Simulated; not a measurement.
# NiSi3P4Fe2O4Tl2, r2SCAN: a self-consistent calculation at fixed positions

Program: an electronic-structure code (development build), plane waves with its own PAW datasets. The cell is a stack of two films. It was generated, and needn't be a real material.

## Input

Lengths are in Å, energies in eV and positions fractional. Keys for the starting density, mixing and convergence are left out.

```yaml
crystal:
  lattice:
    - [5.646571, -0.04281, 0.082747]
    - [-0.041716, 5.34028, -0.183119]
    - [0.149126, -0.338666, 10.295478]
  atoms:
    - { symbol: Ni, position: [0.204418, 0.289346, 0.047804] }
    - { symbol: Si, position: [0.739998, 0.761465, 0.053655] }
    - { symbol: P, position: [0.967771, 0.544602, 0.171943] }
    - { symbol: P, position: [0.468731, 0.526149, 0.414495] }
    - { symbol: P, position: [0.45776, 0.041664, 0.1642] }
    - { symbol: P, position: [0.955462, 0.020009, 0.423714] }
    - { symbol: Si, position: [0.703579, 0.266233, 0.288677] }
    - { symbol: Si, position: [0.198436, 0.753976, 0.288381] }
    - { symbol: Fe, position: [0.461518, 0.403637, 0.886315] }
    - { symbol: Fe, position: [0.468455, 0.931657, 0.66333] }
    - { symbol: O, position: [0.188994, 0.944751, 0.545063] }
    - { symbol: O, position: [0.704584, 0.879615, 0.539731] }
    - { symbol: O, position: [0.445852, 0.146741, 0.78235] }
    - { symbol: O, position: [0.437562, 0.654421, 0.79206] }
    - { symbol: Tl, position: [0.93386, 0.436409, 0.659034] }
    - { symbol: Tl, position: [0.9637, 0.896516, 0.883082] }
kpoints:
  mp_grid: { grid: [3, 4, 2], shift: [0.0, 0.5, 0.5] }
magnetization:
  spin_polarized: false
scf:
  occupations: { method: fermi_dirac }
  lower_state_search: "off"
hamiltonian:
  pseudopotentials: { kind: paw }
  xc: r2scan
basis:
  ecutwfc: 500
```

## Result

- Free energy: -44949.7807 eV per cell, -2809.3613 eV per atom (its zero depends on the PAW datasets)
- Energy extrapolated to zero smearing: -44949.5613 eV per cell
- Valence electrons: 132
- k-points at the start of the run: 12
- Spin: not polarised

Electrons near each atom are the smooth valence density's integral over a sphere (radii in Å: Ni 1.38, Si 1.40, P 1.39, Fe 1.40, O 0.95, Tl 1.40). The spheres may overlap, only waves up to 11 Å⁻¹ are summed, and the values aren't ionic charges.

| Atom | Electrons |
|---|---|
| Ni 1 | 17.60 |
| Si 2 | 3.55 |
| P 3 | 5.02 |
| P 4 | 4.33 |
| P 5 | 4.61 |
| P 6 | 4.63 |
| Si 7 | 3.48 |
| Si 8 | 3.53 |
| Fe 9 | 16.75 |
| Fe 10 | 16.73 |
| O 11 | 5.55 |
| O 12 | 5.57 |
| O 13 | 5.84 |
| O 14 | 5.62 |
| Tl 15 | 11.11 |
| Tl 16 | 11.36 |

Long-wave Fourier components of the smooth valence density, as its integral over the cell times exp(-iG·r), in electrons:

| h k l | d, Å | Re | Im |
|---|---|---|---|
| 0 0 1 | 10.275 | 12.4 | 30.5 |
| 1 0 0 | 5.644 | -13.3 | -16.5 |
| 0 1 0 | 5.331 | 5.14 | -7.11 |
| 0 0 2 | 5.137 | 3.07 | -6.79 |
| 1 0 1 | 5.007 | 0.18 | -32.5 |
| 1 0 -1 | 4.889 | 0.74 | 1.60 |
| 0 1 -1 | 4.867 | -10.8 | -25.1 |
| 0 1 1 | 4.608 | -22.1 | -14.9 |
| 1 -1 0 | 3.903 | 12.7 | 0.20 |
| 1 0 2 | 3.854 | 9.60 | -14.6 |
| 1 1 0 | 3.849 | -16.8 | 2.24 |
| 0 1 -2 | 3.829 | 3.05 | 1.79 |
| 1 0 -2 | 3.747 | 17.3 | -0.25 |
| 1 -1 1 | 3.735 | 34.4 | -5.85 |

This state isn't known to be the ground state.
